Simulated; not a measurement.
# Co2Sn2Pr2, PBE: a self-consistent calculation at fixed positions

Program: an electronic-structure code (development build), plane waves with its own PAW datasets. The cell is a known structure type with other elements put in, then strained and with its atoms displaced. It was generated, and needn't be a real material.

## Input

Lengths are in Å, energies in eV and positions fractional. Keys for the starting density, mixing and convergence are left out.

```yaml
crystal:
  lattice:
    - [4.421062, 0.005017, 0.045507]
    - [0.005017, 4.198939, -0.099293]
    - [0.075197, -0.164076, 7.127707]
  atoms:
    - { symbol: Co, position: [0.982195, 0.003142, 0.004127] }
    - { symbol: Co, position: [0.501774, 0.510696, 0.000783] }
    - { symbol: Sn, position: [0.014484, 0.490767, 0.828731] }
    - { symbol: Sn, position: [0.49001, 0.022771, 0.168299] }
    - { symbol: Pr, position: [0.996741, 0.499973, 0.328927] }
    - { symbol: Pr, position: [0.495712, 0.003178, 0.676405] }
kpoints:
  mp_grid: { grid: [4, 4, 3], shift: [0.0, 0.5, 0.5] }
magnetization:
  spin_polarized: false
scf:
  occupations: { method: fermi_dirac }
  lower_state_search: "off"
hamiltonian:
  pseudopotentials: { kind: paw }
  xc: pbe
basis:
  ecutwfc: 420
```

## Result

- Free energy: -36170.4429 eV per cell, -6028.4072 eV per atom (its zero depends on the PAW datasets)
- Energy extrapolated to zero smearing: -36169.9344 eV per cell
- Valence electrons: 88
- k-points at the start of the run: 24
- Spin: not polarised

Electrons near each atom are the smooth valence density's integral over a sphere (radii in Å: Co 1.39, Sn 1.40, Pr 1.40). The spheres may overlap, only waves up to 11 Å⁻¹ are summed, and the values aren't ionic charges.

| Atom | Electrons |
|---|---|
| Co 1 | 16.92 |
| Co 2 | 16.93 |
| Sn 3 | 12.64 |
| Sn 4 | 12.65 |
| Pr 5 | 10.43 |
| Pr 6 | 10.44 |

Long-wave Fourier components of the smooth valence density, as its integral over the cell times exp(-iG·r), in electrons:

| h k l | d, Å | Re | Im |
|---|---|---|---|
| 0 0 1 | 7.121 | 34.2 | -0.21 |
| 1 0 0 | 4.420 | -0.11 | 0.09 |
| 0 1 0 | 4.196 | -0.06 | -1.60 |
| 1 0 1 | 3.791 | 0.12 | 4.66 |
| 1 0 -1 | 3.721 | -1.07 | -2.62 |
| 0 1 -1 | 3.691 | 0.94 | 4.02 |
| 0 0 2 | 3.560 | 9.10 | -0.77 |
| 0 1 1 | 3.543 | -0.22 | -4.47 |
| 1 1 0 | 3.048 | -2.45 | 0.97 |
| 1 -1 0 | 3.038 | -2.18 | 1.55 |
| 1 -1 1 | 2.845 | 19.6 | 1.65 |
| 1 1 -1 | 2.822 | 21.3 | 1.20 |
| 1 0 2 | 2.802 | 0.00 | 22.7 |
| 1 1 1 | 2.782 | 21.7 | 0.12 |

This state isn't known to be the ground state.
